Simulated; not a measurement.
# La2Be2Ge6, HSE06: a self-consistent calculation at fixed positions

Program: an electronic-structure code (development build), plane waves with its own PAW datasets. The cell is a known structure type with other elements put in, at an estimated volume. It was generated, and needn't be a real material.

## Input

Lengths are in Å, energies in eV and positions fractional. Keys for the starting density, mixing and convergence are left out.

```yaml
crystal:
  lattice:
    - [3.059846, 5.299804, 0.0]
    - [-3.059846, 5.299804, 0.0]
    - [0.0, 0.0, 5.690946]
  atoms:
    - { symbol: La, position: [0.3333, 0.3334, 0.75] }
    - { symbol: La, position: [0.6666, 0.6667, 0.25] }
    - { symbol: Be, position: [0.0, 0.0, 0.0] }
    - { symbol: Be, position: [0.0, 0.0, 0.5] }
    - { symbol: Ge, position: [0.19335, 0.19335, 0.25] }
    - { symbol: Ge, position: [0.80665, 0.3867, 0.75] }
    - { symbol: Ge, position: [0.6133, 0.19335, 0.25] }
    - { symbol: Ge, position: [0.80665, 0.80665, 0.75] }
    - { symbol: Ge, position: [0.19335, 0.6133, 0.25] }
    - { symbol: Ge, position: [0.3867, 0.80665, 0.75] }
kpoints:
  mp_grid: { grid: [2, 2, 2], shift: [0, 0, 0] }
magnetization:
  spin_polarized: false
scf:
  occupations: { method: gaussian, width: 0.171 }
hamiltonian:
  pseudopotentials: { kind: paw }
  xc: hse06
basis:
  ecutwfc: 420
```

## Result

The hybrid ran on the mesh above. Its free energy and density were then corrected to a 4×4×3 mesh, by adding the change that a PBE run showed between the two meshes.

- Free energy: -38471.3083 eV per cell, -3847.1308 eV per atom (its zero depends on the PAW datasets)
- Valence electrons: 110
- k-points at the start of the run: 6
- Spin: not polarised

Electrons near each atom are the smooth valence density's integral over a sphere (radii in Å: La 1.40, Be 1.31, Ge 1.40). The spheres may overlap, only waves up to 11 Å⁻¹ are summed, and the values aren't ionic charges.

| Atom | Electrons |
|---|---|
| La 1 | 8.25 |
| La 2 | 8.25 |
| Be 3 | 1.75 |
| Be 4 | 1.75 |
| Ge 5 | 13.06 |
| Ge 6 | 13.06 |
| Ge 7 | 13.06 |
| Ge 8 | 13.06 |
| Ge 9 | 13.06 |
| Ge 10 | 13.06 |

Long-wave Fourier components of the smooth valence density, as its integral over the cell times exp(-iG·r), in electrons:

| h k l | d, Å | Re | Im |
|---|---|---|---|
| 0 1 0 | 5.300 | -6.45 | 0.00 |
| 1 0 0 | 5.300 | -6.45 | 0.00 |
| 1 1 0 | 5.300 | -6.45 | 0.00 |
| 0 1 1 | 3.878 | -16.9 | 0.00 |
| 0 1 -1 | 3.878 | 16.9 | 0.00 |
| 1 0 1 | 3.878 | -16.9 | 0.00 |
| 1 0 -1 | 3.878 | 16.9 | 0.00 |
| 1 1 1 | 3.878 | 16.9 | 0.00 |
| 1 1 -1 | 3.878 | -16.9 | 0.00 |
| 1 -1 0 | 3.060 | -5.66 | 0.01 |
| 1 2 0 | 3.060 | -5.66 | 0.00 |
| 2 1 0 | 3.060 | -5.66 | 0.00 |
| 0 0 2 | 2.845 | -62.5 | 0.00 |
| 0 2 0 | 2.650 | -26.9 | 0.00 |

This state isn't known to be the ground state.
